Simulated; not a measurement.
# FeCr3, LDA: a self-consistent calculation at fixed positions

Program: an electronic-structure code (development build), plane waves with its own PAW datasets. The cell is a known structure type with other elements put in, at an estimated volume. It was generated, and needn't be a real material.

## Input

Lengths are in Å, energies in eV and positions fractional. Keys for the starting density, mixing and convergence are left out.

```yaml
crystal:
  lattice:
    - [4.550538, 0.0, 0.0]
    - [0.0, 4.550538, 0.0]
    - [0.0, 0.0, 4.550538]
  atoms:
    - { symbol: Fe, position: [0.0, 0.0, 0.0], spin: 3.42, spin_axis: [0.0, 0.0, 1.0] }
    - { symbol: Cr, position: [0.5, 0.0, 0.5], spin: 2.56, spin_axis: [0.86603, 0.0, 0.5] }
    - { symbol: Cr, position: [0.0, 0.5, 0.5], spin: 2.56, spin_axis: [0.86603, 0.0, -0.5] }
    - { symbol: Cr, position: [0.5, 0.5, 0.0], spin: 2.56, spin_axis: [0.0, 0.0, -1.0] }
kpoints:
  mp_grid: { grid: [4, 4, 4], shift: [0.5, 0.5, 0.5] }
magnetization:
  noncollinear: true
  spin_orbit: false
scf:
  occupations: { method: fermi_dirac }
hamiltonian:
  pseudopotentials: { kind: paw }
  xc: lda
basis:
  ecutwfc: 420
```

## Result

The moments were held by a constraint that the input above leaves out: spin_locking {"lock_directions": true}.

- Free energy: -14379.4206 eV per cell, -3594.8552 eV per atom (its zero depends on the PAW datasets)
- Energy extrapolated to zero smearing: -14379.2997 eV per cell
- Valence electrons: 58
- k-points at the start of the run: 8
- Spin: spinor wavefunctions
- Total spin moment of the cell: about (7.3, 0.0, -1.2) μB

Electrons near each atom are the smooth valence density's integral over a sphere (radii in Å: Fe 1.40, Cr 1.40). The spheres may overlap, only waves up to 11 Å⁻¹ are summed, and the values aren't ionic charges. The spin moments are the program's own, under a smooth weight round each atom that overlaps its neighbours', so an atom can show some of a neighbour's spin and they needn't add up to the total.

| Atom | Electrons | Spin moment (x, y, z), μB |
|---|---|---|
| Fe 1 | 14.89 | 0.00, 0.00, 2.89 |
| Cr 2 | 12.74 | 2.91, 0.00, 1.69 |
| Cr 3 | 12.73 | 2.99, 0.00, -1.71 |
| Cr 4 | 12.73 | 0.00, 0.00, -3.41 |

Long-wave Fourier components of the smooth valence density, as its integral over the cell times exp(-iG·r), in electrons:

| h k l | d, Å | Re | Im |
|---|---|---|---|
| 0 0 1 | 4.551 | 2.07 | 0.00 |
| 0 1 0 | 4.551 | 2.10 | 0.00 |
| 1 0 0 | 4.551 | 2.06 | 0.00 |
| 0 1 1 | 3.218 | 2.03 | 0.00 |
| 0 1 -1 | 3.218 | 2.03 | 0.00 |
| 1 0 1 | 3.218 | 2.02 | 0.00 |
| 1 0 -1 | 3.218 | 2.02 | 0.00 |
| 1 1 0 | 3.218 | 2.02 | 0.00 |
| 1 -1 0 | 3.218 | 2.02 | 0.00 |
| 1 1 1 | 2.627 | 35.9 | 0.00 |
| 1 1 -1 | 2.627 | 35.9 | 0.00 |
| 1 -1 1 | 2.627 | 35.9 | 0.00 |
| 1 -1 -1 | 2.627 | 35.9 | 0.00 |
| 0 0 2 | 2.275 | 32.1 | 0.00 |
